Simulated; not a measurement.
# Rh3BLu, r2SCAN: a self-consistent calculation at fixed positions

Program: an electronic-structure code (development build), plane waves with its own PAW datasets. The cell is disordered. It was generated, and needn't be a real material.

## Input

Lengths are in Å, energies in eV and positions fractional. Keys for the starting density, mixing and convergence are left out.

```yaml
crystal:
  lattice:
    - [5.048582, -0.292253, 0.222474]
    - [0.758609, 4.401177, 0.356241]
    - [0.290949, -0.461466, 3.595821]
  atoms:
    - { symbol: Rh, position: [0.562866, 0.129391, 0.191403] }
    - { symbol: Rh, position: [0.288231, 0.485407, 0.820821] }
    - { symbol: Rh, position: [0.805923, 0.592208, 0.142463] }
    - { symbol: B, position: [0.483284, 0.886345, 0.696506] }
    - { symbol: Lu, position: [0.042554, 0.035705, 0.496708] }
kpoints:
  mp_grid: { grid: [4, 4, 5], shift: [0.5, 0.0, 0.0] }
magnetization:
  spin_polarized: false
scf:
  occupations: { method: fermi_dirac }
  lower_state_search: "off"
hamiltonian:
  pseudopotentials: { kind: paw }
  xc: r2scan
basis:
  ecutwfc: 500
```

## Result

- Free energy: -34146.7343 eV per cell, -6829.3469 eV per atom (its zero depends on the PAW datasets)
- Energy extrapolated to zero smearing: -34146.6548 eV per cell
- Valence electrons: 79
- k-points at the start of the run: 40
- Spin: not polarised

Electrons near each atom are the smooth valence density's integral over a sphere (radii in Å: Rh 1.40, B 1.15, Lu 1.40). The spheres may overlap, only waves up to 11 Å⁻¹ are summed, and the values aren't ionic charges.

| Atom | Electrons |
|---|---|
| Rh 1 | 16.59 |
| Rh 2 | 16.31 |
| Rh 3 | 16.26 |
| B 4 | 2.73 |
| Lu 5 | 22.97 |

Long-wave Fourier components of the smooth valence density, as its integral over the cell times exp(-iG·r), in electrons:

| h k l | d, Å | Re | Im |
|---|---|---|---|
| 1 0 0 | 4.982 | 6.70 | -0.86 |
| 0 1 0 | 4.445 | 5.95 | -6.83 |
| 0 0 1 | 3.602 | -2.22 | -8.69 |
| 1 1 0 | 3.536 | 3.07 | 6.00 |
| 1 -1 0 | 3.134 | 12.3 | -4.74 |
| 1 0 1 | 3.127 | 2.95 | 10.6 |
| 0 1 -1 | 2.867 | -21.3 | 12.6 |
| 1 0 -1 | 2.748 | -37.0 | 5.08 |
| 0 1 1 | 2.734 | -25.4 | -4.49 |
| 1 1 1 | 2.599 | -22.8 | 20.6 |
| 1 -1 1 | 2.517 | -33.9 | 5.07 |
| 2 0 0 | 2.491 | 5.39 | -3.86 |
| 1 1 -1 | 2.454 | -14.2 | 1.97 |
| 2 1 0 | 2.295 | 20.2 | -28.0 |

This state isn't known to be the ground state.
